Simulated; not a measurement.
# O3PbTi, r2SCAN +U with spin-orbit coupling: a self-consistent calculation at fixed positions

Program: an electronic-structure code (development build), plane waves with its own PAW datasets. The cell is strained, with displaced atoms. It was generated, and needn't be a real material.

## Input

Lengths are in Å, energies in eV and positions fractional. Keys for the starting density, mixing and convergence are left out.

```yaml
crystal:
  lattice:
    - [3.96902668, 0.00607239, -0.0008612]
    - [0.00607239, 3.96901293, -0.00129712]
    - [-0.00091213, -0.00137384, 4.20457188]
  atoms:
    - { symbol: O, position: [0.50245444, 0.00713759, 0.62021294] }
    - { symbol: O, position: [0.98763579, 0.50329215, 0.61290564] }
    - { symbol: O, position: [0.50546755, 0.49948189, 0.12463578] }
    - { symbol: Pb, position: [0.00976798, 0.01095415, 0.00216457] }
    - { symbol: Ti, position: [0.48931313, 0.51387653, 0.52758416], spin: 1, spin_axis: [-0.00022, -0.00033, 1.0] }
kpoints:
  mp_grid: { grid: [5, 5, 4], shift: [0.0, 0.0, 0.0] }
magnetization:
  noncollinear: true
  spin_orbit: true
scf:
  occupations: { method: fermi_dirac }
hamiltonian:
  pseudopotentials: { kind: paw_fr }
  xc: r2scan
  hubbard:
    projectors: all-electron-ortho-atomic
    sites: [{ species: Ti, l: d, u_eff: 1.14 }]
basis:
  ecutwfc: 500
```

## Result

- Free energy: -16100.2050 eV per cell, -3220.0410 eV per atom (its zero depends on the PAW datasets)
- Energy extrapolated to zero smearing: -16100.2050 eV per cell
- Valence electrons: 44
- k-points at the start of the run: 100
- Spin: spinor wavefunctions, with every site's spin moment under 0.01 μB

Electrons near each atom are the smooth valence density's integral over a sphere (radii in Å: O 0.95, Pb 1.40, Ti 1.40). The spheres may overlap, only waves up to 11 Å⁻¹ are summed, and the values aren't ionic charges.

| Atom | Electrons |
|---|---|
| O 1 | 5.71 |
| O 2 | 5.71 |
| O 3 | 5.76 |
| Pb 4 | 11.80 |
| Ti 5 | 11.98 |

Eigenvalues of the Hubbard occupation matrices (spin and orbital together):

- Ti 5 3d: 0.14 0.14 0.20 0.20 0.20 0.20 0.26 0.26 0.30 0.30

Long-wave Fourier components of the smooth valence density, as the integral over the cell of the density times exp(-iG·r), in electrons:

| h k l | d, Å | Re | Im |
|---|---|---|---|
| 0 0 1 | 4.205 | -3.09 | 4.65 |
| 1 0 0 | 3.969 | -4.31 | -0.48 |
| 0 1 0 | 3.969 | -4.30 | -0.04 |
| 0 1 -1 | 2.887 | 11.0 | -2.98 |
| 1 0 -1 | 2.887 | 10.8 | -1.84 |
| 1 0 1 | 2.886 | 10.6 | 1.47 |
| 0 1 1 | 2.885 | 10.9 | 0.95 |
| 1 1 0 | 2.811 | 9.31 | -1.16 |
| 1 -1 0 | 2.802 | 9.27 | 0.37 |
| 1 1 -1 | 2.338 | 8.00 | 6.01 |
| 1 1 1 | 2.336 | 7.82 | -7.36 |
| 1 -1 1 | 2.332 | 8.05 | -7.25 |
| 1 -1 -1 | 2.332 | 7.93 | 6.11 |
| 0 0 2 | 2.102 | 10.1 | -11.6 |

This state isn't known to be the ground state.
